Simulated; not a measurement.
# Nd2Pd6, PBE: a self-consistent calculation at fixed positions

Program: an electronic-structure code (development build), plane waves with its own PAW datasets. The cell matches entry 1539751 of the Crystallography Open Database, at 1.046 times its volume per atom.

## Input

Lengths are in Å, energies in eV and positions fractional. Keys for the starting density, mixing and convergence are left out.

```yaml
crystal:
  lattice:
    - [8.37523614, 0.0, 0.0]
    - [0.0, 4.18761807, 0.0]
    - [0.0, 0.0, 4.18761807]
  atoms:
    - { symbol: Nd, position: [0.0, 0.0, 0.0] }
    - { symbol: Nd, position: [0.5, 0.0, 0.0] }
    - { symbol: Pd, position: [0.0, 0.5, 0.5] }
    - { symbol: Pd, position: [0.5, 0.5, 0.5] }
    - { symbol: Pd, position: [0.25, 0.0, 0.5] }
    - { symbol: Pd, position: [0.75, 0.0, 0.5] }
    - { symbol: Pd, position: [0.25, 0.5, 0.0] }
    - { symbol: Pd, position: [0.75, 0.5, 0.0] }
kpoints:
  mp_grid: { grid: [2, 4, 4], shift: [0.5, 0.0, 0.0] }
magnetization:
  spin_polarized: true
scf:
  occupations: { method: fermi_dirac }
hamiltonian:
  pseudopotentials: { kind: paw }
  xc: pbe
basis:
  ecutwfc: 420
```

## Result

- Free energy: -56505.0675 eV per cell, -7063.1334 eV per atom (its zero depends on the PAW datasets)
- Energy extrapolated to zero smearing: -56504.9884 eV per cell
- Valence electrons: 136
- k-points at the start of the run: 16 (the crystal's symmetry wasn't imposed)
- Spin: collinear
- Total spin moment of the cell: about 6.1 μB

Electrons near each atom are the smooth valence density's integral over a sphere (radii in Å: Nd 1.40, Pd 1.40). The spheres may overlap, only waves up to 11 Å⁻¹ are summed, and the values aren't ionic charges. The spin moments are the program's own, from other spheres that don't overlap.

| Atom | Electrons | Spin moment, μB |
|---|---|---|
| Nd 1 | 11.67 | 3.04 |
| Nd 2 | 11.67 | 3.04 |
| Pd 3 | 17.27 | -0.03 |
| Pd 4 | 17.27 | -0.03 |
| Pd 5 | 17.27 | -0.03 |
| Pd 6 | 17.27 | -0.03 |
| Pd 7 | 17.27 | -0.03 |
| Pd 8 | 17.27 | -0.03 |

Long-wave Fourier components of the smooth valence density, as its integral over the cell times exp(-iG·r), in electrons:

| h k l | d, Å | Re | Im |
|---|---|---|---|
| 0 0 1 | 4.188 | -10.3 | 0.00 |
| 0 1 0 | 4.188 | -10.3 | 0.00 |
| 2 0 0 | 4.188 | -10.3 | 0.00 |
| 0 1 1 | 2.961 | -10.2 | 0.00 |
| 0 1 -1 | 2.961 | -10.2 | 0.00 |
| 2 0 1 | 2.961 | -10.2 | 0.00 |
| 2 0 -1 | 2.961 | -10.2 | 0.00 |
| 2 1 0 | 2.961 | -10.2 | 0.00 |
| 2 -1 0 | 2.961 | -10.2 | 0.00 |
| 2 1 1 | 2.418 | 66.3 | 0.00 |
| 2 1 -1 | 2.418 | 66.3 | 0.00 |
| 2 -1 1 | 2.418 | 66.3 | 0.00 |
| 2 -1 -1 | 2.418 | 66.3 | 0.00 |
| 0 0 2 | 2.094 | 54.5 | 0.00 |

This state isn't known to be the ground state. An open f shell has many self-consistent states, and a run often ends in a higher one.
